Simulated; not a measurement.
# ScB2Co3, PBE: a self-consistent calculation at fixed positions

Program: an electronic-structure code (development build), plane waves with its own PAW datasets. The cell matches entry 1510622 of the Crystallography Open Database, at 0.980 times its volume per atom.

## Input

Lengths are in Å, energies in eV and positions fractional. Keys for the starting density, mixing and convergence are left out.

```yaml
crystal:
  lattice:
    - [4.831883, 0.0, 0.0]
    - [-2.415941, 4.184536, 0.0]
    - [0.0, 0.0, 2.977211]
  atoms:
    - { symbol: Sc, position: [0.0, 0.0, 0.0] }
    - { symbol: B, position: [0.3333, 0.6667, 0.0] }
    - { symbol: B, position: [0.6666, 0.3333, 0.0] }
    - { symbol: Co, position: [0.5, 0.0, 0.5] }
    - { symbol: Co, position: [0.5, 0.5, 0.5] }
    - { symbol: Co, position: [0.0, 0.5, 0.5] }
kpoints:
  mp_grid: { grid: [4, 4, 6], shift: [0.0, 0.0, 0.5] }
magnetization:
  spin_polarized: false
scf:
  occupations: { method: fermi_dirac }
  lower_state_search: "off"
hamiltonian:
  pseudopotentials: { kind: paw }
  xc: pbe
basis:
  ecutwfc: 420
```

## Result

- Free energy: -17829.4072 eV per cell, -2971.5679 eV per atom (its zero depends on the PAW datasets)
- Energy extrapolated to zero smearing: -17829.3471 eV per cell
- Valence electrons: 68
- k-points at the start of the run: 21
- Spin: not polarised

Electrons near each atom are the smooth valence density's integral over a sphere (radii in Å: Sc 1.40, B 1.15, Co 1.39). The spheres may overlap, only waves up to 11 Å⁻¹ are summed, and the values aren't ionic charges.

| Atom | Electrons |
|---|---|
| Sc 1 | 9.68 |
| B 2 | 3.20 |
| B 3 | 3.20 |
| Co 4 | 17.56 |
| Co 5 | 17.56 |
| Co 6 | 17.56 |

Long-wave Fourier components of the smooth valence density, as its integral over the cell times exp(-iG·r), in electrons:

| h k l | d, Å | Re | Im |
|---|---|---|---|
| 0 1 0 | 4.184 | -8.43 | 0.00 |
| 1 -1 0 | 4.184 | -8.43 | 0.00 |
| 1 0 0 | 4.184 | -8.43 | 0.00 |
| 0 0 1 | 2.977 | -28.7 | 0.00 |
| 0 1 1 | 2.426 | 15.3 | 0.00 |
| 0 1 -1 | 2.426 | 15.3 | 0.00 |
| 1 0 1 | 2.426 | 15.3 | 0.00 |
| 1 0 -1 | 2.426 | 15.3 | 0.00 |
| 1 -1 1 | 2.426 | 15.3 | 0.00 |
| 1 -1 -1 | 2.426 | 15.3 | 0.00 |
| 1 1 0 | 2.416 | -4.24 | 0.00 |
| 1 -2 0 | 2.416 | -4.24 | 0.00 |
| 2 -1 0 | 2.416 | -4.24 | 0.00 |
| 0 2 0 | 2.092 | 33.3 | 0.00 |

This state isn't known to be the ground state.
